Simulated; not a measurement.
# F6RbBi, r2SCAN: a self-consistent calculation at fixed positions

Program: an electronic-structure code (development build), plane waves with its own PAW datasets. The cell is a crystal's, with a point defect. It was generated, and needn't be a real material.

## Input

Lengths are in Å, energies in eV and positions fractional. Keys for the starting density, mixing and convergence are left out.

```yaml
crystal:
  lattice:
    - [3.917065, 2.22582, 2.648992]
    - [-3.815748, 2.197285, 2.524585]
    - [0.025946, -4.371188, 2.542828]
  atoms:
    - { symbol: F, position: [0.003169, 0.018498, 0.003281] }
    - { symbol: Rb, position: [0.522242, 0.505282, 0.522455] }
    - { symbol: F, position: [0.717333, 0.779688, 0.098187] }
    - { symbol: F, position: [0.121343, 0.705664, 0.7593] }
    - { symbol: Bi, position: [0.796599, 0.097134, 0.71469] }
    - { symbol: F, position: [0.286644, 0.239772, 0.897538] }
    - { symbol: F, position: [0.89469, 0.290475, 0.222311] }
    - { symbol: F, position: [0.223126, 0.882897, 0.267934] }
kpoints:
  mp_grid: { grid: [4, 4, 4], shift: [0.0, 0.0, 0.5] }
magnetization:
  spin_polarized: false
scf:
  occupations: { method: fermi_dirac }
  lower_state_search: "off"
hamiltonian:
  pseudopotentials: { kind: paw }
  xc: r2scan
total_charge: -1
basis:
  ecutwfc: 500
```

## Result

- Free energy: -20532.6635 eV per cell, -2566.5829 eV per atom (its zero depends on the PAW datasets)
- Energy extrapolated to zero smearing: -20532.5491 eV per cell
- Valence electrons: 67
- k-points at the start of the run: 32
- Spin: not polarised

Electrons near each atom are the smooth valence density's integral over a sphere (radii in Å: F 0.96, Rb 1.40, Bi 1.40). The spheres may overlap, only waves up to 11 Å⁻¹ are summed, and the values aren't ionic charges.

| Atom | Electrons |
|---|---|
| F 1 | 6.82 |
| Rb 2 | 7.54 |
| F 3 | 6.64 |
| F 4 | 6.63 |
| Bi 5 | 12.83 |
| F 6 | 6.65 |
| F 7 | 6.67 |
| F 8 | 6.61 |

Long-wave Fourier components of the smooth valence density, as its integral over the cell times exp(-iG·r), in electrons:

| h k l | d, Å | Re | Im |
|---|---|---|---|
| 1 0 0 | 5.142 | 11.4 | 4.54 |
| 0 1 0 | 4.982 | 12.0 | -2.54 |
| 0 0 1 | 4.974 | 8.89 | 5.24 |
| 1 -1 0 | 3.865 | 6.19 | 5.02 |
| 1 0 -1 | 3.828 | 9.38 | -2.02 |
| 0 1 -1 | 3.804 | 4.93 | -2.31 |
| 1 0 1 | 3.367 | 9.09 | -1.26 |
| 1 1 0 | 3.347 | 15.0 | 0.90 |
| 0 1 1 | 3.291 | 13.2 | 0.49 |
| 1 -1 1 | 3.075 | 6.14 | 1.72 |
| 1 1 -1 | 3.042 | 9.67 | -3.23 |
| 1 -1 -1 | 3.029 | 13.1 | -0.09 |
| 1 1 1 | 2.571 | -24.1 | 1.23 |
| 2 0 0 | 2.571 | -9.81 | 0.88 |

This state isn't known to be the ground state.
